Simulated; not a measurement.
# Mg2Fe4S8, revPBE: a self-consistent calculation at fixed positions

Program: an electronic-structure code (development build), plane waves with its own PAW datasets. The cell is a known structure type with other elements put in, at an estimated volume. It was generated, and needn't be a real material.

## Input

Lengths are in Å, energies in eV and positions fractional. Keys for the starting density, mixing and convergence are left out.

```yaml
crystal:
  lattice:
    - [0.0, 5.09218791, 5.09218791]
    - [5.09218791, 0.0, 5.09218791]
    - [5.09218791, 5.09218791, 0.0]
  atoms:
    - { symbol: Mg, position: [0.0, 0.0, 0.0] }
    - { symbol: Mg, position: [0.25, 0.25, 0.25] }
    - { symbol: Fe, position: [0.625, 0.625, 0.625] }
    - { symbol: Fe, position: [0.125, 0.625, 0.625] }
    - { symbol: Fe, position: [0.625, 0.625, 0.125] }
    - { symbol: Fe, position: [0.625, 0.125, 0.625] }
    - { symbol: S, position: [0.375, 0.375, 0.375] }
    - { symbol: S, position: [0.375, 0.875, 0.875] }
    - { symbol: S, position: [0.375, 0.375, 0.875] }
    - { symbol: S, position: [0.875, 0.375, 0.875] }
    - { symbol: S, position: [0.875, 0.375, 0.375] }
    - { symbol: S, position: [0.875, 0.875, 0.875] }
    - { symbol: S, position: [0.375, 0.875, 0.375] }
    - { symbol: S, position: [0.875, 0.875, 0.375] }
kpoints:
  mp_grid: { grid: [3, 3, 3], shift: [0.0, 0.0, 0.0] }
magnetization:
  spin_polarized: false
scf:
  occupations: { method: methfessel_paxton, width: 0.0303 }
  lower_state_search: "off"
hamiltonian:
  pseudopotentials: { kind: paw }
  xc: revpbe
basis:
  ecutwfc: 420
```

## Result

- Free energy: -29023.9950 eV per cell, -2073.1425 eV per atom (its zero depends on the PAW datasets)
- Energy extrapolated to zero smearing: -29023.9939 eV per cell
- Valence electrons: 132
- k-points at the start of the run: 4
- Spin: not polarised

Electrons near each atom are the smooth valence density's integral over a sphere (radii in Å: Mg 1.40, Fe 1.40, S 1.32). The spheres may overlap, only waves up to 11 Å⁻¹ are summed, and the values aren't ionic charges.

| Atom | Electrons |
|---|---|
| Mg 1 | 9.85 |
| Mg 2 | 9.85 |
| Fe 3 | 15.24 |
| Fe 4 | 15.24 |
| Fe 5 | 15.24 |
| Fe 6 | 15.24 |
| S 7 | 5.30 |
| S 8 | 5.30 |
| S 9 | 5.30 |
| S 10 | 5.30 |
| S 11 | 5.30 |
| S 12 | 5.30 |
| S 13 | 5.30 |
| S 14 | 5.30 |

Long-wave Fourier components of the smooth valence density, as its integral over the cell times exp(-iG·r), in electrons:

| h k l | d, Å | Re | Im |
|---|---|---|---|
| 0 0 1 | 5.880 | -11.6 | 11.6 |
| 0 1 0 | 5.880 | -11.6 | 11.6 |
| 1 0 0 | 5.880 | -11.6 | 11.6 |
| 1 1 1 | 5.880 | -11.6 | -11.6 |
| 0 1 -1 | 3.601 | 15.2 | 0.00 |
| 1 0 -1 | 3.601 | 15.2 | 0.00 |
| 1 1 2 | 3.601 | 15.2 | 0.00 |
| 1 2 1 | 3.601 | 15.2 | 0.00 |
| 1 -1 0 | 3.601 | 15.2 | 0.00 |
| 2 1 1 | 3.601 | 15.2 | 0.00 |
| 0 1 2 | 3.071 | 23.5 | 23.5 |
| 0 2 1 | 3.071 | 23.5 | 23.5 |
| 1 0 2 | 3.071 | 23.5 | 23.5 |
| 1 1 -1 | 3.071 | 23.5 | -23.5 |

This state isn't known to be the ground state.
